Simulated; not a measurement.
# Ni15Lu8, a composed functional: a self-consistent calculation at fixed positions

Program: an electronic-structure code (development build), plane waves with its own PAW datasets. The cell is a crystal's, with a point defect. It was generated, and needn't be a real material.

## Input

Lengths are in Å, energies in eV and positions fractional. Keys for the starting density, mixing and convergence are left out.

```yaml
crystal:
  lattice:
    - [-3.796544, -0.03915, 3.670964]
    - [3.780952, -7.162003, 3.733671]
    - [3.828249, 7.131001, 3.62437]
  atoms:
    - { symbol: Ni, position: [0.996746, 0.321523, 0.95422] }
    - { symbol: Ni, position: [0.021358, 0.815283, 0.426766] }
    - { symbol: Ni, position: [0.486893, 0.316672, 0.455162] }
    - { symbol: Ni, position: [0.464094, 0.830153, 0.939161] }
    - { symbol: Ni, position: [0.24748, 0.315104, 0.196037] }
    - { symbol: Ni, position: [0.26925, 0.804897, 0.674249] }
    - { symbol: Ni, position: [0.786694, 0.314475, 0.65939] }
    - { symbol: Ni, position: [0.739399, 0.805047, 0.16518] }
    - { symbol: Ni, position: [0.221883, 0.309981, 0.677837] }
    - { symbol: Ni, position: [0.724284, 0.322908, 0.185779] }
    - { symbol: Ni, position: [0.753046, 0.826619, 0.685841] }
    - { symbol: Ni, position: [0.017669, 0.046864, 0.665132] }
    - { symbol: Ni, position: [0.009525, 0.570943, 0.199551] }
    - { symbol: Ni, position: [0.478734, 0.081645, 0.195009] }
    - { symbol: Ni, position: [0.512471, 0.59175, 0.706474] }
    - { symbol: Lu, position: [0.011976, 0.024275, 0.994353] }
    - { symbol: Lu, position: [0.004342, 0.483684, 0.47489] }
    - { symbol: Lu, position: [0.539082, 0.003456, 0.528343] }
    - { symbol: Lu, position: [0.544709, 0.492045, 0.019342] }
    - { symbol: Lu, position: [0.990188, 0.099735, 0.376985] }
    - { symbol: Lu, position: [0.003741, 0.616785, 0.897358] }
    - { symbol: Lu, position: [0.469445, 0.11696, 0.892264] }
    - { symbol: Lu, position: [0.511258, 0.607733, 0.368684] }
kpoints:
  mp_grid: { grid: [4, 2, 2], shift: [0.0, 0.5, 0.5] }
magnetization:
  spin_polarized: false
scf:
  occupations: { method: fermi_dirac }
  lower_state_search: "off"
hamiltonian:
  pseudopotentials: { kind: paw }
  xc: { exchange: r2scan, correlation: pbe }
basis:
  ecutwfc: 500
```

## Result

- Free energy: -205603.8733 eV per cell, -8939.2988 eV per atom (its zero depends on the PAW datasets)
- Energy extrapolated to zero smearing: -205603.5930 eV per cell
- Valence electrons: 470
- k-points at the start of the run: 8
- Spin: not polarised

Electrons near each atom are the smooth valence density's integral over a sphere (radii in Å: Ni 1.38, Lu 1.40). The spheres may overlap, only waves up to 11 Å⁻¹ are summed, and the values aren't ionic charges.

| Atom | Electrons |
|---|---|
| Ni 1 | 17.61 |
| Ni 2 | 17.59 |
| Ni 3 | 17.63 |
| Ni 4 | 17.57 |
| Ni 5 | 17.71 |
| Ni 6 | 17.65 |
| Ni 7 | 17.61 |
| Ni 8 | 17.46 |
| Ni 9 | 17.56 |
| Ni 10 | 17.73 |
| Ni 11 | 17.61 |
| Ni 12 | 17.73 |
| Ni 13 | 17.66 |
| Ni 14 | 17.54 |
| Ni 15 | 17.50 |
| Lu 16 | 22.93 |
| Lu 17 | 22.90 |
| Lu 18 | 22.96 |
| Lu 19 | 22.98 |
| Lu 20 | 22.93 |
| Lu 21 | 22.83 |
| Lu 22 | 23.00 |
| Lu 23 | 22.90 |

Long-wave Fourier components of the smooth valence density, as its integral over the cell times exp(-iG·r), in electrons:

| h k l | d, Å | Re | Im |
|---|---|---|---|
| 0 1 0 | 8.529 | -5.21 | -19.3 |
| 0 0 1 | 8.477 | -7.17 | 5.60 |
| 0 1 -1 | 7.146 | 12.2 | -25.2 |
| 0 1 1 | 5.289 | -23.9 | 18.2 |
| 1 0 0 | 5.278 | 3.69 | 12.7 |
| 1 0 -1 | 4.555 | -21.3 | 4.32 |
| 1 -1 0 | 4.524 | 13.4 | 1.56 |
| 1 1 0 | 4.452 | -16.5 | -9.25 |
| 1 0 1 | 4.410 | 9.25 | 0.68 |
| 0 2 -1 | 4.354 | 16.0 | -2.77 |
| 0 1 -2 | 4.333 | 23.9 | -1.51 |
| 1 1 -1 | 4.277 | -41.0 | -21.2 |
| 0 2 0 | 4.264 | 17.3 | -1.62 |
| 0 0 2 | 4.239 | 22.0 | -10.7 |

This state isn't known to be the ground state.
